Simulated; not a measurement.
# Nb2As2Y2, HSE06: a self-consistent calculation at fixed positions

Program: an electronic-structure code (development build), plane waves with its own PAW datasets. The cell is a known structure type with other elements put in, then strained and with its atoms displaced. It was generated, and needn't be a real material.

## Input

Lengths are in Å, energies in eV and positions fractional. Keys for the starting density, mixing and convergence are left out.

```yaml
crystal:
  lattice:
    - [1.955285, 3.336887, -0.026859]
    - [-1.912828, 3.312374, 0.000847]
    - [-0.081194, -0.04401, 11.360538]
  atoms:
    - { symbol: Nb, position: [0.946753, 0.994152, 0.343262] }
    - { symbol: Nb, position: [0.950684, 0.067936, 0.845361] }
    - { symbol: As, position: [0.341637, 0.312946, 0.457392] }
    - { symbol: As, position: [0.737079, 0.566451, 0.979387] }
    - { symbol: "Y", position: [0.597833, 0.676119, 0.65558] }
    - { symbol: "Y", position: [0.354521, 0.30073, 0.125895] }
kpoints:
  mp_grid: { grid: [4, 4, 1], shift: [0, 0, 0] }
magnetization:
  spin_polarized: false
scf:
  occupations: { method: fermi_dirac, width: 0.0488 }
hamiltonian:
  pseudopotentials: { kind: paw }
  xc: hse06
basis:
  ecutwfc: 420
```

## Result

The hybrid ran on the mesh above. Its free energy and density were then corrected to a 5×5×2 mesh, by adding the change that a PBE run showed between the two meshes.

- Free energy: -26525.8071 eV per cell, -4420.9678 eV per atom (its zero depends on the PAW datasets)
- Valence electrons: 78
- k-points at the start of the run: 10
- Spin: not polarised

Electrons near each atom are the smooth valence density's integral over a sphere (radii in Å: Nb 1.40, As 1.40, Y 1.40). The spheres may overlap, only waves up to 11 Å⁻¹ are summed, and the values aren't ionic charges.

| Atom | Electrons |
|---|---|
| Nb 1 | 11.18 |
| Nb 2 | 11.30 |
| As 3 | 14.33 |
| As 4 | 14.53 |
| Y 5 | 8.81 |
| Y 6 | 8.89 |

Long-wave Fourier components of the smooth valence density, as its integral over the cell times exp(-iG·r), in electrons:

| h k l | d, Å | Re | Im |
|---|---|---|---|
| 0 0 1 | 11.359 | 2.03 | -0.84 |
| 0 0 2 | 5.680 | 12.8 | 13.2 |
| 0 0 3 | 3.787 | 4.42 | -6.92 |
| 1 0 0 | 3.362 | -0.69 | 5.34 |
| 0 1 0 | 3.325 | -4.02 | -8.85 |
| 1 1 0 | 3.324 | 0.81 | -0.35 |
| 1 0 -1 | 3.238 | 14.3 | 13.9 |
| 1 0 1 | 3.209 | -4.30 | 14.0 |
| 0 1 1 | 3.198 | -13.9 | 3.59 |
| 1 1 -1 | 3.197 | -13.4 | -16.8 |
| 1 1 1 | 3.184 | 15.0 | -10.8 |
| 0 1 -1 | 3.184 | 2.33 | 6.73 |
| 1 0 -2 | 2.914 | -5.06 | -15.4 |
| 0 1 2 | 2.880 | -10.4 | 5.88 |

This state isn't known to be the ground state.
